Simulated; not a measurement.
# FeF6Rb2K, PBE: a self-consistent calculation at fixed positions

Program: an electronic-structure code (development build), plane waves with its own PAW datasets. The cell is strained, with displaced atoms. It was generated, and needn't be a real material.

## Input

Lengths are in Å, energies in eV and positions fractional. Keys for the starting density, mixing and convergence are left out.

```yaml
crystal:
  lattice:
    - [-0.071759, 4.42909, 4.515178]
    - [4.466601, -0.111356, 4.554775]
    - [4.350196, 4.352282, 0.005049]
  atoms:
    - { symbol: Fe, position: [0.980567, 0.041458, 0.962888] }
    - { symbol: F, position: [0.811063, 0.228369, 0.199871] }
    - { symbol: F, position: [0.239612, 0.740863, 0.222588] }
    - { symbol: F, position: [0.193576, 0.778187, 0.810949] }
    - { symbol: F, position: [0.775357, 0.226405, 0.745288] }
    - { symbol: F, position: [0.190589, 0.239545, 0.811416] }
    - { symbol: F, position: [0.771962, 0.813363, 0.190152] }
    - { symbol: Rb, position: [0.248073, 0.236002, 0.24706] }
    - { symbol: Rb, position: [0.782305, 0.771123, 0.734238] }
    - { symbol: K, position: [0.47101, 0.518996, 0.524327] }
kpoints:
  mp_grid: { grid: [4, 4, 4], shift: [0.5, 0.0, 0.5] }
magnetization:
  spin_polarized: false
scf:
  occupations: { method: fermi_dirac }
  lower_state_search: "off"
hamiltonian:
  pseudopotentials: { kind: paw }
  xc: pbe
basis:
  ecutwfc: 420
```

## Result

- Free energy: -17410.2786 eV per cell, -1741.0279 eV per atom (its zero depends on the PAW datasets)
- Energy extrapolated to zero smearing: -17410.1448 eV per cell
- Valence electrons: 85
- k-points at the start of the run: 32
- Spin: not polarised

Electrons near each atom are the smooth valence density's integral over a sphere (radii in Å: Fe 1.40, F 0.96, Rb 1.40, K 1.40). The spheres may overlap, only waves up to 11 Å⁻¹ are summed, and the values aren't ionic charges.

| Atom | Electrons |
|---|---|
| Fe 1 | 16.29 |
| F 2 | 6.68 |
| F 3 | 6.65 |
| F 4 | 6.70 |
| F 5 | 6.70 |
| F 6 | 6.70 |
| F 7 | 6.67 |
| Rb 8 | 7.45 |
| Rb 9 | 7.45 |
| K 10 | 7.95 |

Long-wave Fourier components of the smooth valence density, as its integral over the cell times exp(-iG·r), in electrons:

| h k l | d, Å | Re | Im |
|---|---|---|---|
| 0 1 0 | 5.269 | 13.4 | -3.11 |
| 1 0 0 | 5.208 | 17.7 | 0.46 |
| 1 1 1 | 5.095 | 9.30 | 2.08 |
| 0 0 1 | 5.087 | 16.2 | 4.00 |
| 1 1 0 | 4.532 | 22.0 | 0.84 |
| 1 0 1 | 4.443 | 19.7 | 5.38 |
| 0 1 1 | 4.441 | 21.4 | -1.52 |
| 1 -1 0 | 3.210 | 14.8 | 10.1 |
| 1 2 1 | 3.188 | 14.9 | 2.51 |
| 0 1 -1 | 3.185 | 15.0 | -4.41 |
| 2 1 1 | 3.161 | 14.5 | -1.14 |
| 1 0 -1 | 3.157 | 18.7 | -3.83 |
| 1 1 2 | 3.077 | 14.6 | 0.02 |
| 1 2 0 | 2.747 | -4.77 | -2.08 |

This state isn't known to be the ground state.
